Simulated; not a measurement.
# Th2S4, HSE06: a self-consistent calculation at fixed positions

Program: an electronic-structure code (development build), plane waves with its own PAW datasets. The cell is a known structure type with other elements put in, at an estimated volume. It was generated, and needn't be a real material.

## Input

Lengths are in Å, energies in eV and positions fractional. Keys for the starting density, mixing and convergence are left out.

```yaml
crystal:
  lattice:
    - [0.0, 4.111717, 4.111717]
    - [4.111717, 0.0, 4.111717]
    - [4.111717, 4.111717, 0.0]
  atoms:
    - { symbol: Th, position: [0.0, 0.0, 0.0] }
    - { symbol: Th, position: [0.25, 0.25, 0.25] }
    - { symbol: S, position: [0.625, 0.625, 0.625] }
    - { symbol: S, position: [0.125, 0.625, 0.625] }
    - { symbol: S, position: [0.625, 0.625, 0.125] }
    - { symbol: S, position: [0.625, 0.125, 0.625] }
kpoints:
  mp_grid: { grid: [2, 2, 2], shift: [0, 0, 0] }
magnetization:
  spin_polarized: false
scf:
  occupations: { method: fermi_dirac }
hamiltonian:
  pseudopotentials: { kind: paw }
  xc: hse06
basis:
  ecutwfc: 420
```

## Result

The hybrid ran on the mesh above. Its free energy and density were then corrected to a 4×4×4 mesh, by adding the change that a PBE run showed between the two meshes.

- Free energy: -30081.7385 eV per cell, -5013.6231 eV per atom (its zero depends on the PAW datasets)
- Valence electrons: 48
- k-points at the start of the run: 3
- Spin: not polarised

Electrons near each atom are the smooth valence density's integral over a sphere (radii in Å: Th 1.40, S 1.32). The spheres may overlap, only waves up to 11 Å⁻¹ are summed, and the values aren't ionic charges.

| Atom | Electrons |
|---|---|
| Th 1 | 8.39 |
| Th 2 | 8.39 |
| S 3 | 5.10 |
| S 4 | 5.10 |
| S 5 | 5.10 |
| S 6 | 5.10 |

Long-wave Fourier components of the smooth valence density, as its integral over the cell times exp(-iG·r), in electrons:

| h k l | d, Å | Re | Im |
|---|---|---|---|
| 0 0 1 | 4.748 | 1.05 | -1.05 |
| 0 1 0 | 4.748 | 1.05 | -1.05 |
| 1 0 0 | 4.748 | 1.05 | -1.05 |
| 1 1 1 | 4.748 | 1.05 | 1.05 |
| 0 1 -1 | 2.907 | 6.83 | 0.00 |
| 1 0 -1 | 2.907 | 6.83 | 0.00 |
| 1 1 2 | 2.907 | 6.83 | 0.00 |
| 1 -1 0 | 2.907 | 6.83 | 0.00 |
| 1 2 1 | 2.907 | 6.83 | 0.00 |
| 2 1 1 | 2.907 | 6.83 | 0.00 |
| 0 1 2 | 2.479 | 4.75 | 4.75 |
| 0 2 1 | 2.479 | 4.75 | 4.75 |
| 1 0 2 | 2.479 | 4.75 | 4.75 |
| 1 1 -1 | 2.479 | 4.75 | -4.75 |

This state isn't known to be the ground state.
